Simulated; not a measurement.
# Li8F8, r2SCAN: a self-consistent calculation at fixed positions

Program: an electronic-structure code (development build), plane waves with its own PAW datasets. The cell is a known structure type with other elements put in, at an estimated volume, with no exact symmetry. It was generated, and needn't be a real material.

## Input

Lengths are in Å, energies in eV and positions fractional. Keys for the starting density, mixing and convergence are left out.

```yaml
crystal:
  lattice:
    - [5.19108833, 0.01161914, -0.00741729]
    - [0.01028233, 4.57941788, 0.0037603]
    - [0.67977101, 0.00843206, 8.47152795]
  atoms:
    - { symbol: Li, position: [0.881743, 0.393597, 0.346379] }
    - { symbol: Li, position: [0.593669, 0.90116, 0.184083] }
    - { symbol: Li, position: [0.111492, 0.645602, 0.647766] }
    - { symbol: Li, position: [0.392155, 0.118049, 0.837405] }
    - { symbol: Li, position: [0.180895, 0.652618, 0.031183] }
    - { symbol: Li, position: [0.328943, 0.122166, 0.495835] }
    - { symbol: Li, position: [0.801147, 0.367046, 0.966837] }
    - { symbol: Li, position: [0.69301, 0.856424, 0.520574] }
    - { symbol: F, position: [0.064019, 0.867443, 0.285087] }
    - { symbol: F, position: [0.442035, 0.364839, 0.216176] }
    - { symbol: F, position: [0.966683, 0.07673, 0.701073] }
    - { symbol: F, position: [0.538356, 0.561143, 0.787001] }
    - { symbol: F, position: [0.19776, 0.160316, 0.112453] }
    - { symbol: F, position: [0.302718, 0.651424, 0.392147] }
    - { symbol: F, position: [0.815914, 0.843592, 0.867298] }
    - { symbol: F, position: [0.700462, 0.321045, 0.622218] }
kpoints:
  mp_grid: { grid: [4, 4, 2], shift: [0.5, 0.0, 0.0] }
magnetization:
  spin_polarized: false
scf:
  occupations: { method: fermi_dirac }
  lower_state_search: "off"
hamiltonian:
  pseudopotentials: { kind: paw }
  xc: r2scan
basis:
  ecutwfc: 500
```

## Result

- Free energy: -8121.8442 eV per cell, -507.6153 eV per atom (its zero depends on the PAW datasets)
- Energy extrapolated to zero smearing: -8121.8441 eV per cell
- Valence electrons: 80
- k-points at the start of the run: 16
- Spin: not polarised

Electrons near each atom are the smooth valence density's integral over a sphere (radii in Å: Li 1.40, F 0.96). The spheres may overlap, only waves up to 11 Å⁻¹ are summed, and the values aren't ionic charges.

| Atom | Electrons |
|---|---|
| Li 1 | 2.30 |
| Li 2 | 2.32 |
| Li 3 | 2.45 |
| Li 4 | 2.38 |
| Li 5 | 2.34 |
| Li 6 | 2.37 |
| Li 7 | 2.34 |
| Li 8 | 2.37 |
| F 9 | 6.69 |
| F 10 | 6.69 |
| F 11 | 6.70 |
| F 12 | 6.69 |
| F 13 | 6.70 |
| F 14 | 6.69 |
| F 15 | 6.69 |
| F 16 | 6.69 |

Long-wave Fourier components of the smooth valence density, as its integral over the cell times exp(-iG·r), in electrons:

| h k l | d, Å | Re | Im |
|---|---|---|---|
| 0 0 1 | 8.473 | -1.71 | 1.02 |
| 1 0 0 | 5.175 | 0.13 | -2.07 |
| 0 1 0 | 4.579 | 0.85 | -0.78 |
| 1 0 1 | 4.579 | -20.1 | 0.08 |
| 1 0 -1 | 4.270 | 20.5 | -1.16 |
| 0 0 2 | 4.236 | -16.1 | -0.91 |
| 0 1 1 | 4.031 | 3.35 | -0.98 |
| 0 1 -1 | 4.026 | 2.32 | -2.01 |
| 1 1 0 | 3.437 | 17.2 | 4.37 |
| 1 -1 0 | 3.422 | 15.0 | -4.72 |
| 1 0 2 | 3.412 | -0.37 | -2.01 |
| 1 1 1 | 3.246 | -6.12 | 2.94 |
| 1 -1 1 | 3.230 | 6.42 | 1.70 |
| 1 0 -2 | 3.159 | 1.75 | 0.32 |

This state isn't known to be the ground state.
